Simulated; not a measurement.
# Sn4Cu4La2, a composed functional: a self-consistent calculation at fixed positions

Program: an electronic-structure code (development build), plane waves with its own PAW datasets. The cell is strained, with displaced atoms. It was generated, and needn't be a real material.

## Input

Lengths are in Å, energies in eV and positions fractional. Keys for the starting density, mixing and convergence are left out.

```yaml
crystal:
  lattice:
    - [4.372506, 0.005794, 0.114232]
    - [0.005794, 4.293767, -0.179793]
    - [0.268922, -0.423262, 10.122228]
  atoms:
    - { symbol: Sn, position: [0.991346, 0.485198, 0.865643] }
    - { symbol: Sn, position: [0.501717, 0.007774, 0.114432] }
    - { symbol: Cu, position: [0.971778, 0.517918, 0.629142] }
    - { symbol: Cu, position: [0.496889, 0.99914, 0.376061] }
    - { symbol: La, position: [0.003851, 0.493177, 0.236573] }
    - { symbol: La, position: [0.489888, 0.010138, 0.762508] }
    - { symbol: Sn, position: [0.029734, 0.02177, 0.505879] }
    - { symbol: Sn, position: [0.517387, 0.497719, 0.498721] }
    - { symbol: Cu, position: [0.982464, 0.009095, 0.005107] }
    - { symbol: Cu, position: [0.496021, 0.490804, 0.002894] }
kpoints:
  mp_grid: { grid: [4, 4, 2], shift: [0.5, 0.0, 0.5] }
magnetization:
  spin_polarized: false
scf:
  occupations: { method: fermi_dirac, width: 0.023 }
  lower_state_search: "off"
hamiltonian:
  pseudopotentials: { kind: paw }
  xc: { exchange: { rpbe: 0.78, pbe: 0.22 }, correlation: lda }
basis:
  ecutwfc: 420
```

## Result

- Free energy: -63639.5921 eV per cell, -6363.9592 eV per atom (its zero depends on the PAW datasets)
- Energy extrapolated to zero smearing: -63639.5884 eV per cell
- Valence electrons: 154
- k-points at the start of the run: 16
- Spin: not polarised

Electrons near each atom are the smooth valence density's integral over a sphere (radii in Å: Sn 1.40, Cu 1.40, La 1.40). The spheres may overlap, only waves up to 11 Å⁻¹ are summed, and the values aren't ionic charges.

| Atom | Electrons |
|---|---|
| Sn 1 | 12.68 |
| Sn 2 | 12.75 |
| Cu 3 | 19.07 |
| Cu 4 | 18.98 |
| La 5 | 8.30 |
| La 6 | 8.34 |
| Sn 7 | 12.64 |
| Sn 8 | 12.65 |
| Cu 9 | 18.95 |
| Cu 10 | 18.94 |

Long-wave Fourier components of the smooth valence density, as its integral over the cell times exp(-iG·r), in electrons:

| h k l | d, Å | Re | Im |
|---|---|---|---|
| 0 0 1 | 10.085 | 5.05 | 1.06 |
| 0 0 2 | 5.043 | 41.6 | -2.42 |
| 1 0 0 | 4.368 | -0.50 | 3.33 |
| 0 1 0 | 4.282 | 0.06 | -3.70 |
| 1 0 1 | 4.088 | -2.58 | 26.4 |
| 0 1 -1 | 4.066 | 1.28 | 22.5 |
| 1 0 -1 | 3.933 | 2.00 | -24.7 |
| 0 1 1 | 3.828 | -0.27 | -27.8 |
| 0 1 -2 | 3.408 | 1.24 | -15.7 |
| 1 0 2 | 3.391 | -0.89 | -14.5 |
| 0 0 3 | 3.362 | 20.2 | -5.05 |
| 1 0 -2 | 3.218 | -5.93 | 16.1 |
| 0 1 2 | 3.137 | 4.79 | 10.5 |
| 1 1 0 | 3.067 | -8.55 | -3.61 |

This state isn't known to be the ground state.
